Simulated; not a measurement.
# Ag3Fe3Y6, a composed functional: a self-consistent calculation at fixed positions

Program: an electronic-structure code (development build), plane waves with its own PAW datasets. The cell is a known structure type with other elements put in, at an estimated volume. It was generated, and needn't be a real material.

## Input

Lengths are in Å, energies in eV and positions fractional. Keys for the starting density, mixing and convergence are left out.

```yaml
crystal:
  lattice:
    - [3.657045, 6.334185, 0.0]
    - [-3.657045, 6.334185, 0.0]
    - [0.0, 0.0, 5.475944]
  atoms:
    - { symbol: Ag, position: [0.0, 0.0, 0.0] }
    - { symbol: Fe, position: [0.5, 0.5, 0.5] }
    - { symbol: Fe, position: [0.0, 0.5, 0.5] }
    - { symbol: Fe, position: [0.5, 0.0, 0.5] }
    - { symbol: "Y", position: [0.1667, 0.6666, 0.75] }
    - { symbol: "Y", position: [0.1667, 0.1667, 0.75] }
    - { symbol: "Y", position: [0.6666, 0.1667, 0.75] }
    - { symbol: "Y", position: [0.8333, 0.3334, 0.25] }
    - { symbol: "Y", position: [0.3334, 0.8333, 0.25] }
    - { symbol: "Y", position: [0.8333, 0.8333, 0.25] }
    - { symbol: Ag, position: [0.3333, 0.3334, 0.25] }
    - { symbol: Ag, position: [0.6667, 0.6666, 0.75] }
kpoints:
  mp_grid: { grid: [3, 3, 4], shift: [0.0, 0.0, 0.0] }
magnetization:
  spin_polarized: false
scf:
  occupations: { method: methfessel_paxton, width: 0.0405 }
  lower_state_search: "off"
hamiltonian:
  pseudopotentials: { kind: paw }
  xc: { exchange: r2scan, correlation: pbesol }
basis:
  ecutwfc: 500
```

## Result

- Free energy: -59496.0041 eV per cell, -4958.0003 eV per atom (its zero depends on the PAW datasets)
- Energy extrapolated to zero smearing: -59496.0034 eV per cell
- Valence electrons: 171
- k-points at the start of the run: 14
- Spin: not polarised

Electrons near each atom are the smooth valence density's integral over a sphere (radii in Å: Ag 1.40, Fe 1.40, Y 1.40). The spheres may overlap, only waves up to 11 Å⁻¹ are summed, and the values aren't ionic charges.

| Atom | Electrons |
|---|---|
| Ag 1 | 18.93 |
| Fe 2 | 16.05 |
| Fe 3 | 16.05 |
| Fe 4 | 16.05 |
| Y 5 | 9.18 |
| Y 6 | 9.17 |
| Y 7 | 9.17 |
| Y 8 | 9.18 |
| Y 9 | 9.17 |
| Y 10 | 9.17 |
| Ag 11 | 18.19 |
| Ag 12 | 18.19 |

Long-wave Fourier components of the smooth valence density, as its integral over the cell times exp(-iG·r), in electrons:

| h k l | d, Å | Re | Im |
|---|---|---|---|
| 0 1 0 | 6.334 | -5.82 | 0.00 |
| 1 1 0 | 6.334 | -5.81 | 0.00 |
| 1 0 0 | 6.334 | -5.81 | 0.00 |
| 0 0 1 | 5.476 | -26.8 | 0.00 |
| 0 1 1 | 4.143 | 14.6 | 0.00 |
| 0 1 -1 | 4.143 | 42.5 | 0.00 |
| 1 1 1 | 4.143 | 42.5 | 0.00 |
| 1 1 -1 | 4.143 | 14.5 | 0.00 |
| 1 0 1 | 4.143 | 14.5 | 0.00 |
| 1 0 -1 | 4.143 | 42.5 | 0.00 |
| 1 2 0 | 3.657 | 17.3 | 0.00 |
| 1 -1 0 | 3.657 | 17.3 | 0.00 |
| 2 1 0 | 3.657 | 17.3 | 0.00 |
| 0 2 0 | 3.167 | 19.2 | 0.00 |

This state isn't known to be the ground state.
